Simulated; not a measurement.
# BaSnAg2Se4, PBE: a self-consistent calculation at fixed positions

Program: an electronic-structure code (development build), plane waves with its own PAW datasets. The cell is strained, with displaced atoms. It was generated, and needn't be a real material.

## Input

Lengths are in Å, energies in eV and positions fractional. Keys for the starting density, mixing and convergence are left out.

```yaml
crystal:
  lattice:
    - [-3.651525, 3.866973, 4.21004]
    - [3.611135, -3.93776, 4.239241]
    - [3.619823, 3.907682, -4.273711]
  atoms:
    - { symbol: Ba, position: [0.012056, 0.998774, 0.019766] }
    - { symbol: Sn, position: [0.501836, 0.505601, 0.005603] }
    - { symbol: Ag, position: [0.688046, 0.198301, 0.496753] }
    - { symbol: Ag, position: [0.301905, 0.810635, 0.486423] }
    - { symbol: Se, position: [0.519952, 0.529453, 0.404536] }
    - { symbol: Se, position: [0.127819, 0.1156, 0.588185] }
    - { symbol: Se, position: [0.474546, 0.884285, 0.008558] }
    - { symbol: Se, position: [0.865201, 0.465529, 0.98343] }
kpoints:
  mp_grid: { grid: [3, 4, 4], shift: [0.5, 0.5, 0.0] }
magnetization:
  spin_polarized: false
scf:
  occupations: { method: fermi_dirac }
  lower_state_search: "off"
hamiltonian:
  pseudopotentials: { kind: paw }
  xc: pbe
basis:
  ecutwfc: 420
```

## Result

- Free energy: -49037.0170 eV per cell, -6129.6271 eV per atom (its zero depends on the PAW datasets)
- Energy extrapolated to zero smearing: -49037.0116 eV per cell
- Valence electrons: 126
- k-points at the start of the run: 24
- Spin: not polarised

Electrons near each atom are the smooth valence density's integral over a sphere (radii in Å: Ba 1.40, Sn 1.40, Ag 1.40, Se 1.40). The spheres may overlap, only waves up to 11 Å⁻¹ are summed, and the values aren't ionic charges.

| Atom | Electrons |
|---|---|
| Ba 1 | 7.30 |
| Sn 2 | 12.22 |
| Ag 3 | 17.98 |
| Ag 4 | 17.97 |
| Se 5 | 14.99 |
| Se 6 | 15.00 |
| Se 7 | 14.99 |
| Se 8 | 15.01 |

Long-wave Fourier components of the smooth valence density, as its integral over the cell times exp(-iG·r), in electrons:

| h k l | d, Å | Re | Im |
|---|---|---|---|
| 0 1 -1 | 5.768 | -25.3 | 2.76 |
| 1 0 0 | 5.674 | -25.2 | -0.84 |
| 1 0 -1 | 5.520 | 1.52 | 0.47 |
| 0 1 0 | 5.467 | 0.33 | -0.29 |
| 1 -1 0 | 5.317 | -10.2 | -3.23 |
| 0 0 1 | 5.272 | -10.6 | -2.79 |
| 1 1 -1 | 4.224 | -37.1 | 1.18 |
| 1 -1 1 | 3.887 | 4.19 | 0.76 |
| 1 -1 -1 | 3.615 | -0.10 | 1.45 |
| 1 1 -2 | 3.326 | 29.3 | -35.9 |
| 0 2 -1 | 3.314 | 30.4 | 32.0 |
| 2 0 -1 | 3.300 | 29.6 | 34.7 |
| 1 1 0 | 3.268 | 31.4 | -34.5 |
| 1 -2 1 | 3.194 | 8.51 | 24.5 |

This state isn't known to be the ground state.
